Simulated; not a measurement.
# Au6Mg6, a composed functional: a self-consistent calculation at fixed positions

Program: an electronic-structure code (development build), plane waves with its own PAW datasets. The cell is a slab in vacuum. It was generated, and needn't be a real material.

## Input

Lengths are in Å, energies in eV and positions fractional. Keys for the starting density, mixing and convergence are left out.

```yaml
crystal:
  lattice:
    - [3.330036, 0.0, 0.0]
    - [-0.003626, 3.346333, 0.0]
    - [0.0, 0.0, 35.3166365]
  atoms:
    - { symbol: Au, position: [0.994158, 0.966694, 0.24067977] }
    - { symbol: Au, position: [0.985265, 0.002201, 0.32120295] }
    - { symbol: Au, position: [0.167276, 0.012308, 0.42654299] }
    - { symbol: Au, position: [0.022708, 0.946133, 0.51773208] }
    - { symbol: Au, position: [0.948205, 0.073466, 0.60881534] }
    - { symbol: Au, position: [0.078749, 0.055253, 0.71216648] }
    - { symbol: Mg, position: [0.511894, 0.460037, 0.28824756] }
    - { symbol: Mg, position: [0.544224, 0.507155, 0.37601259] }
    - { symbol: Mg, position: [0.600817, 0.458103, 0.46783417] }
    - { symbol: Mg, position: [0.571413, 0.53707, 0.56515424] }
    - { symbol: Mg, position: [0.584707, 0.405985, 0.66415925] }
    - { symbol: Mg, position: [0.556693, 0.504435, 0.75932023] }
kpoints:
  mp_grid: { grid: [5, 5, 1], shift: [0.0, 0.5, 0.0] }
magnetization:
  spin_polarized: false
scf:
  occupations: { method: fermi_dirac }
  lower_state_search: "off"
hamiltonian:
  pseudopotentials: { kind: paw }
  xc: { exchange: { pbe: 0.46, rpbe: 0.54 }, correlation: pbe }
efield:
  axis: 3
  dipole_correction: true
  amplitude: -0.163
basis:
  ecutwfc: 420
```

## Result

- Free energy: -90498.0628 eV per cell, -7541.5052 eV per atom (its zero depends on the PAW datasets)
- Energy extrapolated to zero smearing: -90497.9970 eV per cell
- Valence electrons: 174
- k-points at the start of the run: 13
- Spin: not polarised

Electrons near each atom are the smooth valence density's integral over a sphere (radii in Å: Au 1.40, Mg 1.40). The spheres may overlap, only waves up to 11 Å⁻¹ are summed, and the values aren't ionic charges.

| Atom | Electrons |
|---|---|
| Au 1 | 17.73 |
| Au 2 | 17.97 |
| Au 3 | 17.90 |
| Au 4 | 17.84 |
| Au 5 | 17.89 |
| Au 6 | 17.86 |
| Mg 7 | 9.24 |
| Mg 8 | 8.92 |
| Mg 9 | 9.09 |
| Mg 10 | 9.13 |
| Mg 11 | 9.03 |
| Mg 12 | 8.82 |

Long-wave Fourier components of the smooth valence density, as its integral over the cell times exp(-iG·r), in electrons:

| h k l | d, Å | Re | Im |
|---|---|---|---|
| 0 0 1 | 35.317 | -94.9 | -8.13 |
| 0 0 2 | 17.658 | -20.9 | -0.16 |
| 0 0 3 | 11.772 | 24.3 | 7.44 |
| 0 0 4 | 8.829 | 24.6 | -0.72 |
| 0 0 5 | 7.063 | -15.0 | -3.96 |
| 0 0 6 | 5.886 | -19.8 | 1.03 |
| 0 0 7 | 5.045 | 14.3 | -4.85 |
| 0 0 8 | 4.415 | 2.91 | 8.69 |
| 0 0 9 | 3.924 | -0.12 | 6.63 |
| 0 0 10 | 3.532 | 4.73 | -25.9 |
| 0 1 0 | 3.346 | 31.2 | -10.1 |
| 0 1 1 | 3.331 | -6.36 | -6.22 |
| 0 1 -1 | 3.331 | -26.7 | 16.3 |
| 1 0 0 | 3.330 | 27.3 | 3.36 |

This state isn't known to be the ground state.
